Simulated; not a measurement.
# Tl2B4Cr2, a composed functional: a self-consistent calculation at fixed positions

Program: an electronic-structure code (development build), plane waves with its own PAW datasets. The cell is disordered. It was generated, and needn't be a real material.

## Input

Lengths are in Å, energies in eV and positions fractional. Keys for the starting density, mixing and convergence are left out.

```yaml
crystal:
  lattice:
    - [5.106432, -0.79766, 0.116973]
    - [0.007384, 4.678976, 0.277018]
    - [0.212496, -0.637922, 4.846222]
  atoms:
    - { symbol: Tl, position: [0.066665, 0.930488, 0.784496] }
    - { symbol: Tl, position: [0.355665, 0.337447, 0.188427] }
    - { symbol: B, position: [0.922135, 0.424393, 0.896923] }
    - { symbol: B, position: [0.616058, 0.957708, 0.237994] }
    - { symbol: Cr, position: [0.8549, 0.428191, 0.386849] }
    - { symbol: Cr, position: [0.535526, 0.699089, 0.763672] }
    - { symbol: B, position: [0.000551, 0.943524, 0.285414] }
    - { symbol: B, position: [0.585118, 0.204822, 0.754441] }
kpoints:
  mp_grid: { grid: [4, 4, 4], shift: [0.0, 0.5, 0.0] }
magnetization:
  spin_polarized: false
scf:
  occupations: { method: gaussian, width: 0.0959 }
  lower_state_search: "off"
hamiltonian:
  pseudopotentials: { kind: paw }
  xc: { exchange: r2scan, correlation: pbe }
basis:
  ecutwfc: 500
```

## Result

- Free energy: -30291.8926 eV per cell, -3786.4866 eV per atom (its zero depends on the PAW datasets)
- Energy extrapolated to zero smearing: -30291.8831 eV per cell
- Valence electrons: 66
- k-points at the start of the run: 32
- Spin: not polarised

Electrons near each atom are the smooth valence density's integral over a sphere (radii in Å: Tl 1.40, B 1.15, Cr 1.40). The spheres may overlap, only waves up to 11 Å⁻¹ are summed, and the values aren't ionic charges.

| Atom | Electrons |
|---|---|
| Tl 1 | 11.46 |
| Tl 2 | 11.48 |
| B 3 | 2.47 |
| B 4 | 2.36 |
| Cr 5 | 13.22 |
| Cr 6 | 13.15 |
| B 7 | 2.52 |
| B 8 | 2.55 |

Long-wave Fourier components of the smooth valence density, as its integral over the cell times exp(-iG·r), in electrons:

| h k l | d, Å | Re | Im |
|---|---|---|---|
| 1 0 0 | 5.096 | -0.70 | 3.70 |
| 0 0 1 | 4.866 | -0.53 | 3.69 |
| 0 1 0 | 4.625 | -7.59 | 0.08 |
| 1 -1 0 | 3.704 | 7.42 | -3.34 |
| 1 0 1 | 3.660 | -5.28 | -11.8 |
| 0 1 -1 | 3.457 | 24.3 | -8.54 |
| 1 0 -1 | 3.393 | -5.32 | -4.74 |
| 0 1 1 | 3.257 | -13.2 | 11.5 |
| 1 1 0 | 3.200 | 3.30 | -10.8 |
| 1 -1 1 | 3.105 | 4.39 | 8.86 |
| 1 -1 -1 | 2.812 | 13.2 | -3.49 |
| 1 1 1 | 2.682 | 9.64 | 16.7 |
| 1 1 -1 | 2.666 | -7.39 | -2.52 |
| 2 0 0 | 2.548 | 9.83 | 4.69 |

This state isn't known to be the ground state.
